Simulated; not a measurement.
# Zr2Y4, PBE: a self-consistent calculation at fixed positions

Program: an electronic-structure code (development build), plane waves with its own PAW datasets. The cell is a known structure type with other elements put in, at an estimated volume. It was generated, and needn't be a real material.

## Input

Lengths are in Å, energies in eV and positions fractional. Keys for the starting density, mixing and convergence are left out.

```yaml
crystal:
  lattice:
    - [0.0, 4.201824, 4.201824]
    - [4.201824, 0.0, 4.201824]
    - [4.201824, 4.201824, 0.0]
  atoms:
    - { symbol: Zr, position: [0.0, 0.0, 0.0] }
    - { symbol: Zr, position: [0.25, 0.25, 0.25] }
    - { symbol: "Y", position: [0.625, 0.625, 0.625] }
    - { symbol: "Y", position: [0.125, 0.625, 0.625] }
    - { symbol: "Y", position: [0.625, 0.625, 0.125] }
    - { symbol: "Y", position: [0.625, 0.125, 0.625] }
kpoints:
  mp_grid: { grid: [4, 4, 4], shift: [0.0, 0.0, 0.0] }
magnetization:
  spin_polarized: false
scf:
  occupations: { method: fermi_dirac }
  lower_state_search: "off"
hamiltonian:
  pseudopotentials: { kind: paw }
  xc: pbe
basis:
  ecutwfc: 420
```

## Result

- Free energy: -23758.3030 eV per cell, -3959.7172 eV per atom (its zero depends on the PAW datasets)
- Energy extrapolated to zero smearing: -23758.1091 eV per cell
- Valence electrons: 68
- k-points at the start of the run: 8
- Spin: not polarised

Electrons near each atom are the smooth valence density's integral over a sphere (radii in Å: Zr 1.40, Y 1.40). The spheres may overlap, only waves up to 11 Å⁻¹ are summed, and the values aren't ionic charges.

| Atom | Electrons |
|---|---|
| Zr 1 | 9.86 |
| Zr 2 | 9.86 |
| Y 3 | 9.26 |
| Y 4 | 9.26 |
| Y 5 | 9.26 |
| Y 6 | 9.26 |

Long-wave Fourier components of the smooth valence density, as its integral over the cell times exp(-iG·r), in electrons:

| h k l | d, Å | Re | Im |
|---|---|---|---|
| 0 0 1 | 4.852 | -2.43 | 2.43 |
| 0 1 0 | 4.852 | -2.43 | 2.43 |
| 1 0 0 | 4.852 | -2.43 | 2.43 |
| 1 1 1 | 4.852 | -2.43 | -2.43 |
| 0 1 -1 | 2.971 | 11.7 | 0.00 |
| 1 0 -1 | 2.971 | 11.7 | 0.00 |
| 1 1 2 | 2.971 | 11.7 | 0.00 |
| 1 2 1 | 2.971 | 11.7 | 0.00 |
| 1 -1 0 | 2.971 | 11.7 | 0.00 |
| 2 1 1 | 2.971 | 11.7 | 0.00 |
| 0 1 2 | 2.534 | 10.6 | 10.6 |
| 0 2 1 | 2.534 | 10.6 | 10.6 |
| 1 0 2 | 2.534 | 10.6 | 10.6 |
| 1 1 -1 | 2.534 | 10.6 | -10.6 |

This state isn't known to be the ground state.
